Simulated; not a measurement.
# PrSe, PBE: a self-consistent calculation at fixed positions

Program: an electronic-structure code (development build), plane waves with its own PAW datasets. The cell is a known structure type with other elements put in, then strained and with its atoms displaced. It was generated, and needn't be a real material.

## Input

Lengths are in Å, energies in eV and positions fractional. Keys for the starting density, mixing and convergence are left out.

```yaml
crystal:
  lattice:
    - [-0.004489, 3.069273, 3.072425]
    - [3.060105, 0.001807, 3.06613]
    - [3.068434, 3.071307, -0.006522]
  atoms:
    - { symbol: Pr, position: [0.048046, 0.983101, 0.028143] }
    - { symbol: Se, position: [0.497011, 0.514979, 0.455401] }
kpoints:
  mp_grid: { grid: [5, 5, 5], shift: [0.0, 0.0, 0.0] }
magnetization:
  spin_polarized: false
scf:
  occupations: { method: fermi_dirac }
  lower_state_search: "off"
hamiltonian:
  pseudopotentials: { kind: paw }
  xc: pbe
basis:
  ecutwfc: 420
```

## Result

- Free energy: -12406.4904 eV per cell, -6203.2452 eV per atom (its zero depends on the PAW datasets)
- Energy extrapolated to zero smearing: -12406.2499 eV per cell
- Valence electrons: 29
- k-points at the start of the run: 63
- Spin: not polarised

Electrons near each atom are the smooth valence density's integral over a sphere (radii in Å: Pr 1.40, Se 1.40). The spheres may overlap, only waves up to 11 Å⁻¹ are summed, and the values aren't ionic charges.

| Atom | Electrons |
|---|---|
| Pr 1 | 10.46 |
| Se 2 | 15.14 |

Long-wave Fourier components of the smooth valence density, as the integral over the cell of the density times exp(-iG·r), in electrons:

| h k l | d, Å | Re | Im |
|---|---|---|---|
| 0 0 1 | 3.551 | -4.77 | -4.58 |
| 1 0 0 | 3.548 | -5.46 | -2.30 |
| 1 1 1 | 3.541 | -5.36 | -5.00 |
| 0 1 0 | 3.538 | -5.13 | 1.88 |
| 1 1 0 | 3.072 | 16.7 | -1.96 |
| 1 0 1 | 3.069 | 15.7 | 0.60 |
| 0 1 1 | 3.067 | 16.6 | 1.64 |
| 1 0 -1 | 2.175 | 11.3 | -2.57 |
| 0 1 -1 | 2.172 | 10.8 | -2.22 |
| 2 1 1 | 2.171 | 10.6 | -0.06 |
| 1 1 2 | 2.171 | 10.1 | 2.31 |
| 1 -1 0 | 2.168 | 11.2 | -0.27 |
| 1 2 1 | 2.166 | 11.3 | 0.12 |
| 1 1 -1 | 1.855 | -4.74 | 2.50 |

This state isn't known to be the ground state. Spin polarisation was switched off, and a magnetic state may lie much lower.
